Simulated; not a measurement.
# Cs2NaCrF5, a composed functional: a self-consistent calculation at fixed positions

Program: an electronic-structure code (development build), plane waves with its own PAW datasets. The cell is a crystal's, with a point defect. It was generated, and needn't be a real material.

## Input

Lengths are in Å, energies in eV and positions fractional. Keys for the starting density, mixing and convergence are left out.

```yaml
crystal:
  lattice:
    - [-0.059971, 4.304661, 4.114258]
    - [4.164956, -0.163378, 4.217664]
    - [4.016644, 4.259756, -0.015066]
  atoms:
    - { symbol: Cs, position: [0.252752, 0.254457, 0.261362] }
    - { symbol: Cs, position: [0.791575, 0.727792, 0.74065] }
    - { symbol: Na, position: [0.518688, 0.486725, 0.492617] }
    - { symbol: Cr, position: [0.991762, 0.015874, 0.017239] }
    - { symbol: F, position: [0.737624, 0.245296, 0.242823] }
    - { symbol: F, position: [0.20824, 0.790908, 0.233008] }
    - { symbol: F, position: [0.230227, 0.725358, 0.766154] }
    - { symbol: F, position: [0.21798, 0.225279, 0.752792] }
    - { symbol: F, position: [0.744481, 0.780786, 0.246384] }
kpoints:
  mp_grid: { grid: [4, 4, 4], shift: [0.0, 0.0, 0.0] }
magnetization:
  spin_polarized: false
scf:
  occupations: { method: cold, width: 0.2321 }
  lower_state_search: "off"
hamiltonian:
  pseudopotentials: { kind: paw }
  xc: { exchange: r2scan, correlation: pbesol }
basis:
  ecutwfc: 500
```

## Result

- Free energy: -20332.8439 eV per cell, -2259.2049 eV per atom (its zero depends on the PAW datasets)
- Energy extrapolated to zero smearing: -20332.8603 eV per cell
- Valence electrons: 76
- k-points at the start of the run: 36
- Spin: not polarised

Electrons near each atom are the smooth valence density's integral over a sphere (radii in Å: Cs 1.40, Na 1.40, Cr 1.40, F 0.96). The spheres may overlap, only waves up to 11 Å⁻¹ are summed, and the values aren't ionic charges.

| Atom | Electrons |
|---|---|
| Cs 1 | 6.74 |
| Cs 2 | 6.75 |
| Na 3 | 8.59 |
| Cr 4 | 14.00 |
| F 5 | 6.81 |
| F 6 | 6.79 |
| F 7 | 6.75 |
| F 8 | 6.81 |
| F 9 | 6.77 |

Long-wave Fourier components of the smooth valence density, as its integral over the cell times exp(-iG·r), in electrons:

| h k l | d, Å | Re | Im |
|---|---|---|---|
| 0 1 0 | 5.026 | 6.07 | 4.57 |
| 1 0 0 | 4.865 | 8.35 | -4.94 |
| 0 0 1 | 4.795 | 4.95 | -8.10 |
| 1 1 1 | 4.779 | 7.59 | -8.00 |
| 1 0 1 | 4.359 | 27.9 | 0.55 |
| 1 1 0 | 4.172 | 15.1 | 1.27 |
| 0 1 1 | 4.117 | 14.4 | -3.67 |
| 1 -1 0 | 3.068 | 16.9 | -2.36 |
| 0 1 -1 | 3.055 | 17.2 | 4.24 |
| 2 1 1 | 2.974 | 16.9 | -4.32 |
| 1 2 1 | 2.960 | 6.10 | -6.28 |
| 1 1 2 | 2.923 | 15.5 | -4.10 |
| 1 0 -1 | 2.901 | 4.69 | -2.19 |
| 1 -1 1 | 2.666 | -0.21 | 5.70 |

This state isn't known to be the ground state.
